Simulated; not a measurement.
# Os16, r2SCAN: a self-consistent calculation at fixed positions

Program: an electronic-structure code (development build), plane waves with its own PAW datasets. The cell is a slab in vacuum. It was generated, and needn't be a real material.

## Input

Lengths are in Å, energies in eV and positions fractional. Keys for the starting density, mixing and convergence are left out.

```yaml
crystal:
  lattice:
    - [2.689493, 0.0, 0.0]
    - [-0.005691, 4.237937, 0.0]
    - [0.0, 0.0, 34.03662212]
  atoms:
    - { symbol: Os, position: [0.469847, 0.215019, 0.24973101] }
    - { symbol: Os, position: [0.058534, 0.237323, 0.32037] }
    - { symbol: Os, position: [0.499749, 0.279738, 0.39106072] }
    - { symbol: Os, position: [0.022226, 0.271057, 0.45559583] }
    - { symbol: Os, position: [0.520882, 0.226826, 0.52459814] }
    - { symbol: Os, position: [0.959157, 0.232727, 0.59582225] }
    - { symbol: Os, position: [0.518201, 0.229352, 0.66207393] }
    - { symbol: Os, position: [0.034974, 0.244023, 0.73020654] }
    - { symbol: Os, position: [0.00358, 0.77984, 0.27538374] }
    - { symbol: Os, position: [0.481644, 0.783914, 0.34284829] }
    - { symbol: Os, position: [0.987858, 0.762058, 0.41222343] }
    - { symbol: Os, position: [0.501498, 0.737032, 0.47935622] }
    - { symbol: Os, position: [0.964954, 0.767574, 0.54906083] }
    - { symbol: Os, position: [0.436636, 0.721838, 0.61187861] }
    - { symbol: Os, position: [0.076493, 0.718767, 0.68850962] }
    - { symbol: Os, position: [0.49919, 0.759186, 0.75026899] }
kpoints:
  mp_grid: { grid: [7, 4, 1], shift: [0.5, 0.0, 0.0] }
magnetization:
  spin_polarized: false
scf:
  occupations: { method: fermi_dirac }
  lower_state_search: "off"
hamiltonian:
  pseudopotentials: { kind: paw }
  xc: r2scan
efield:
  axis: 3
  dipole_correction: true
basis:
  ecutwfc: 500
```

## Result

- Free energy: -182353.0524 eV per cell, -11397.0658 eV per atom (its zero depends on the PAW datasets)
- Energy extrapolated to zero smearing: -182352.8769 eV per cell
- Valence electrons: 256
- k-points at the start of the run: 15
- Spin: not polarised

Electrons near each atom are the smooth valence density's integral over a sphere (radii in Å: Os 1.40). The spheres may overlap, only waves up to 11 Å⁻¹ are summed, and the values aren't ionic charges.

| Atom | Electrons |
|---|---|
| Os 1 | 15.02 |
| Os 2 | 15.46 |
| Os 3 | 15.49 |
| Os 4 | 15.56 |
| Os 5 | 15.41 |
| Os 6 | 15.55 |
| Os 7 | 15.36 |
| Os 8 | 15.36 |
| Os 9 | 15.33 |
| Os 10 | 15.48 |
| Os 11 | 15.51 |
| Os 12 | 15.46 |
| Os 13 | 15.56 |
| Os 14 | 15.52 |
| Os 15 | 15.52 |
| Os 16 | 15.25 |

Long-wave Fourier components of the smooth valence density, as its integral over the cell times exp(-iG·r), in electrons:

| h k l | d, Å | Re | Im |
|---|---|---|---|
| 0 0 1 | 34.037 | -148 | 2.44 |
| 0 0 2 | 17.018 | -21.2 | 0.38 |
| 0 0 3 | 11.345 | 44.1 | -3.39 |
| 0 0 4 | 8.509 | 21.8 | 0.84 |
| 0 0 5 | 6.807 | -21.5 | 2.60 |
| 0 0 6 | 5.673 | -24.4 | -0.32 |
| 0 0 7 | 4.862 | 18.2 | -4.37 |
| 0 0 8 | 4.255 | 15.6 | 4.43 |
| 0 1 0 | 4.238 | 7.04 | -0.17 |
| 0 1 1 | 4.205 | -8.38 | -6.13 |
| 0 1 -1 | 4.205 | 6.12 | 5.72 |
| 0 1 2 | 4.112 | -8.44 | 1.63 |
| 0 1 -2 | 4.112 | -3.24 | -0.34 |
| 0 1 3 | 3.970 | 8.54 | 7.01 |

This state isn't known to be the ground state.
